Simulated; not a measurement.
# CsNiF3, HSE06: a self-consistent calculation at fixed positions

Program: an electronic-structure code (development build), plane waves with its own PAW datasets. The cell is a known structure type with other elements put in, at an estimated volume. It was generated, and needn't be a real material.

## Input

Lengths are in Å, energies in eV and positions fractional. Keys for the starting density, mixing and convergence are left out.

```yaml
crystal:
  lattice:
    - [4.01677756, 0.0, 0.0]
    - [0.0, 4.01677756, 0.0]
    - [0.0, 0.0, 4.01677756]
  atoms:
    - { symbol: Cs, position: [0.5, 0.5, 0.5] }
    - { symbol: Ni, position: [0.0, 0.0, 0.0], spin: 2.0 }
    - { symbol: F, position: [0.5, 0.0, 0.0] }
    - { symbol: F, position: [0.0, 0.5, 0.0] }
    - { symbol: F, position: [0.0, 0.0, 0.5] }
kpoints:
  mp_grid: { grid: [5, 5, 5], shift: [0, 0, 0] }
magnetization:
  spin_polarized: true
scf:
  occupations: { method: fermi_dirac }
hamiltonian:
  pseudopotentials: { kind: paw }
  xc: hse06
basis:
  ecutwfc: 420
```

## Result

- Free energy: -13941.5804 eV per cell, -2788.3161 eV per atom (its zero depends on the PAW datasets)
- Energy extrapolated to zero smearing: -13941.5804 eV per cell
- Valence electrons: 48
- k-points at the start of the run: 10
- Spin: collinear
- Total spin moment of the cell: about 2.0 μB

Electrons near each atom are the smooth valence density's integral over a sphere (radii in Å: Cs 1.40, Ni 1.38, F 0.96). The spheres may overlap, only waves up to 11 Å⁻¹ are summed, and the values aren't ionic charges. The spin moments are the program's own, from other spheres that don't overlap.

| Atom | Electrons | Spin moment, μB |
|---|---|---|
| Cs 1 | 6.75 | 0.00 |
| Ni 2 | 17.54 | 1.78 |
| F 3 | 6.80 | 0.06 |
| F 4 | 6.80 | 0.06 |
| F 5 | 6.80 | 0.06 |

Long-wave Fourier components of the smooth valence density, as the integral over the cell of the density times exp(-iG·r), in electrons:

| h k l | d, Å | Re | Im |
|---|---|---|---|
| 0 0 1 | 4.017 | 16.3 | 0.00 |
| 0 1 0 | 4.017 | 16.3 | 0.00 |
| 1 0 0 | 4.017 | 16.3 | 0.00 |
| 0 1 1 | 2.840 | 10.3 | 0.00 |
| 0 1 -1 | 2.840 | 10.3 | 0.00 |
| 1 0 1 | 2.840 | 10.3 | 0.00 |
| 1 0 -1 | 2.840 | 10.3 | 0.00 |
| 1 1 0 | 2.840 | 10.3 | 0.00 |
| 1 -1 0 | 2.840 | 10.3 | 0.00 |
| 1 1 1 | 2.319 | -3.66 | 0.00 |
| 1 1 -1 | 2.319 | -3.66 | 0.00 |
| 1 -1 1 | 2.319 | -3.66 | 0.00 |
| 1 -1 -1 | 2.319 | -3.66 | 0.00 |
| 0 0 2 | 2.008 | 23.3 | 0.00 |

This state isn't known to be the ground state.
